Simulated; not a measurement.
# Pd4Ce2Ga6, PBE: a self-consistent calculation at fixed positions

Program: an electronic-structure code (development build), plane waves with its own PAW datasets. The cell is strained, with displaced atoms. It was generated, and needn't be a real material.

## Input

Lengths are in Å, energies in eV and positions fractional. Keys for the starting density, mixing and convergence are left out.

```yaml
crystal:
  lattice:
    - [5.314734, 0.072594, 0.01428]
    - [-2.583242, 4.893264, 4.382875]
    - [2.605754, -4.947144, 4.456352]
  atoms:
    - { symbol: Pd, position: [0.335391, 0.8442, 0.167406] }
    - { symbol: Pd, position: [0.346631, 0.339661, 0.670427] }
    - { symbol: Pd, position: [0.658722, 0.672969, 0.345834] }
    - { symbol: Pd, position: [0.654418, 0.162119, 0.83411] }
    - { symbol: Ce, position: [0.987733, 0.002335, 0.994814] }
    - { symbol: Ce, position: [0.995696, 0.488496, 0.501269] }
    - { symbol: Ga, position: [0.503034, 0.244446, 0.253614] }
    - { symbol: Ga, position: [0.50809, 0.733204, 0.736312] }
    - { symbol: Ga, position: [0.476441, 0.492078, 0.998206] }
    - { symbol: Ga, position: [0.510559, 0.99949, 0.482609] }
    - { symbol: Ga, position: [0.014231, 0.506672, 0.99568] }
    - { symbol: Ga, position: [0.990658, 0.006672, 0.511225] }
kpoints:
  mp_grid: { grid: [4, 3, 3], shift: [0.5, 0.5, 0.0] }
magnetization:
  spin_polarized: false
scf:
  occupations: { method: fermi_dirac }
  lower_state_search: "off"
hamiltonian:
  pseudopotentials: { kind: paw }
  xc: pbe
basis:
  ecutwfc: 420
```

## Result

- Free energy: -63748.7555 eV per cell, -5312.3963 eV per atom (its zero depends on the PAW datasets)
- Energy extrapolated to zero smearing: -63748.4979 eV per cell
- Valence electrons: 174
- k-points at the start of the run: 18
- Spin: not polarised

Electrons near each atom are the smooth valence density's integral over a sphere (radii in Å: Pd 1.40, Ce 1.40, Ga 1.40). The spheres may overlap, only waves up to 11 Å⁻¹ are summed, and the values aren't ionic charges.

| Atom | Electrons |
|---|---|
| Pd 1 | 17.31 |
| Pd 2 | 17.39 |
| Pd 3 | 17.31 |
| Pd 4 | 17.28 |
| Ce 5 | 9.24 |
| Ce 6 | 9.24 |
| Ga 7 | 12.02 |
| Ga 8 | 12.06 |
| Ga 9 | 12.11 |
| Ga 10 | 12.16 |
| Ga 11 | 12.04 |
| Ga 12 | 12.08 |

Long-wave Fourier components of the smooth valence density, as its integral over the cell times exp(-iG·r), in electrons:

| h k l | d, Å | Re | Im |
|---|---|---|---|
| 0 0 1 | 6.636 | -1.94 | 1.13 |
| 0 1 0 | 6.557 | 0.56 | -1.15 |
| 0 1 -1 | 4.955 | -34.4 | 2.38 |
| 1 0 0 | 4.735 | -39.1 | 0.14 |
| 1 -1 1 | 4.632 | -35.3 | 3.37 |
| 1 0 1 | 4.565 | 0.84 | -3.94 |
| 1 -1 0 | 4.543 | 0.97 | 3.51 |
| 0 1 1 | 4.419 | 8.88 | -5.44 |
| 1 0 -1 | 3.398 | 2.45 | -5.38 |
| 1 1 0 | 3.385 | -0.29 | 4.51 |
| 1 -1 2 | 3.330 | 0.77 | 1.96 |
| 0 0 2 | 3.318 | 5.71 | 1.82 |
| 1 -2 1 | 3.301 | -1.38 | 1.23 |
| 0 2 0 | 3.278 | 6.78 | -1.24 |

This state isn't known to be the ground state.
